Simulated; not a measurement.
# Ta2O5, r2SCAN with spin-orbit coupling: a self-consistent calculation at fixed positions

Program: an electronic-structure code (development build), plane waves with its own PAW datasets. The cell is strained, with displaced atoms. It was generated, and needn't be a real material.

## Input

Lengths are in Å, energies in eV and positions fractional. Keys for the starting density, mixing and convergence are left out.

```yaml
crystal:
  lattice:
    - [2.713059, 2.43157257, -0.02343332]
    - [2.69641494, -2.41306508, 0.01427024]
    - [1.90244591, 0.05109112, -5.75579435]
  atoms:
    - { symbol: Ta, position: [0.23504456, 0.2016988, 0.72680742] }
    - { symbol: Ta, position: [0.80514331, 0.78586957, 0.27180903] }
    - { symbol: O, position: [0.33714986, 0.02753541, 0.06984041] }
    - { symbol: O, position: [0.96702078, 0.65968873, 0.92748826] }
    - { symbol: O, position: [0.7896881, 0.39859541, 0.67511616] }
    - { symbol: O, position: [0.5959382, 0.21580939, 0.31759352] }
    - { symbol: O, position: [0.19674335, 0.78603684, 0.50175052] }
kpoints:
  mp_grid: { grid: [5, 5, 3], shift: [0.5, 0.5, 0.5] }
magnetization:
  noncollinear: true
  spin_orbit: true
scf:
  occupations: { method: fermi_dirac }
hamiltonian:
  pseudopotentials: { kind: paw_fr }
  xc: r2scan
basis:
  ecutwfc: 500
```

## Result

- Free energy: -22685.4251 eV per cell, -3240.7750 eV per atom (its zero depends on the PAW datasets)
- Energy extrapolated to zero smearing: -22685.4240 eV per cell
- Valence electrons: 56
- k-points at the start of the run: 38
- Spin: spinor wavefunctions, with every site's spin moment under 0.01 μB

Electrons near each atom are the smooth valence density's integral over a sphere (radii in Å: Ta 1.40, O 0.95). The spheres may overlap, only waves up to 11 Å⁻¹ are summed, and the values aren't ionic charges.

| Atom | Electrons |
|---|---|
| Ta 1 | 11.46 |
| Ta 2 | 11.66 |
| O 3 | 5.70 |
| O 4 | 5.69 |
| O 5 | 5.91 |
| O 6 | 5.96 |
| O 7 | 5.77 |

Long-wave Fourier components of the smooth valence density, as its integral over the cell times exp(-iG·r), in electrons:

| h k l | d, Å | Re | Im |
|---|---|---|---|
| 0 0 1 | 5.752 | -3.08 | 0.03 |
| 1 0 0 | 3.526 | 4.31 | -0.72 |
| 0 1 0 | 3.520 | 4.33 | 0.56 |
| 1 0 1 | 3.368 | 10.9 | 4.67 |
| 0 1 1 | 3.321 | 11.2 | -5.49 |
| 0 0 2 | 2.876 | -7.20 | -0.35 |
| 0 1 -1 | 2.761 | -6.15 | 7.67 |
| 1 0 -1 | 2.741 | -6.77 | -6.86 |
| 1 1 1 | 2.679 | 0.14 | -1.07 |
| 1 1 0 | 2.567 | -7.58 | 1.12 |
| 1 0 2 | 2.529 | -3.08 | -7.47 |
| 0 1 2 | 2.491 | -4.14 | 7.82 |
| 1 -1 0 | 2.422 | -2.12 | -15.8 |
| 1 1 2 | 2.311 | -4.13 | -0.88 |

This state isn't known to be the ground state.
